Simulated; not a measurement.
# Ir, HSE06: a self-consistent calculation at fixed positions

Program: an electronic-structure code (development build), plane waves with its own PAW datasets. The system is an isolated atom, molecule or cluster in a periodic box.

## Input

Lengths are in Å, energies in eV and positions fractional. Keys for the starting density, mixing and convergence are left out.

```yaml
crystal:
  lattice:
    - [10.461636, 0.0, 0.0]
    - [0.0, 10.437663, 0.0]
    - [0.0, 0.0, 11.063999]
  atoms:
    - { symbol: Ir, position: [0.5, 0.5, 0.5], spin: 3.0 }
kpoints:
  mp_grid: { grid: [1, 1, 1], shift: [0, 0, 0] }
magnetization:
  spin_polarized: true
scf:
  occupations: { method: fermi_dirac }
hamiltonian:
  pseudopotentials: { kind: paw }
  xc: hse06
basis:
  ecutwfc: 420
```

## Result

- Free energy: -11930.4801 eV per cell, -11930.4801 eV per atom (its zero depends on the PAW datasets)
- Valence electrons: 17
- Spin: collinear
- Total spin moment of the cell: about 3.0 μB

Electrons near each atom are the smooth valence density's integral over a sphere (radii in Å: Ir 1.40). The spheres may overlap, only waves up to 11 Å⁻¹ are summed, and the values aren't ionic charges. The spin moments are the program's own, from other spheres that don't overlap.

| Atom | Electrons | Spin moment, μB |
|---|---|---|
| Ir 1 | 15.38 | 3.00 |

Long-wave Fourier components of the smooth valence density, as its integral over the cell times exp(-iG·r), in electrons:

| h k l | d, Å | Re | Im |
|---|---|---|---|
| 0 0 1 | 11.064 | -16.3 | 0.00 |
| 1 0 0 | 10.462 | -16.2 | 0.00 |
| 0 1 0 | 10.438 | -16.2 | 0.00 |
| 1 0 1 | 7.601 | 15.5 | 0.00 |
| 1 0 -1 | 7.601 | 15.5 | 0.00 |
| 0 1 1 | 7.592 | 15.5 | 0.00 |
| 0 1 -1 | 7.592 | 15.5 | 0.00 |
| 1 1 0 | 7.389 | 15.4 | 0.00 |
| 1 -1 0 | 7.389 | 15.4 | 0.00 |
| 1 1 1 | 6.145 | -14.8 | 0.00 |
| 1 1 -1 | 6.145 | -14.8 | 0.00 |
| 1 -1 1 | 6.145 | -14.8 | 0.00 |
| 1 -1 -1 | 6.145 | -14.8 | 0.00 |
| 0 0 2 | 5.532 | 14.3 | 0.00 |

This state isn't known to be the ground state.
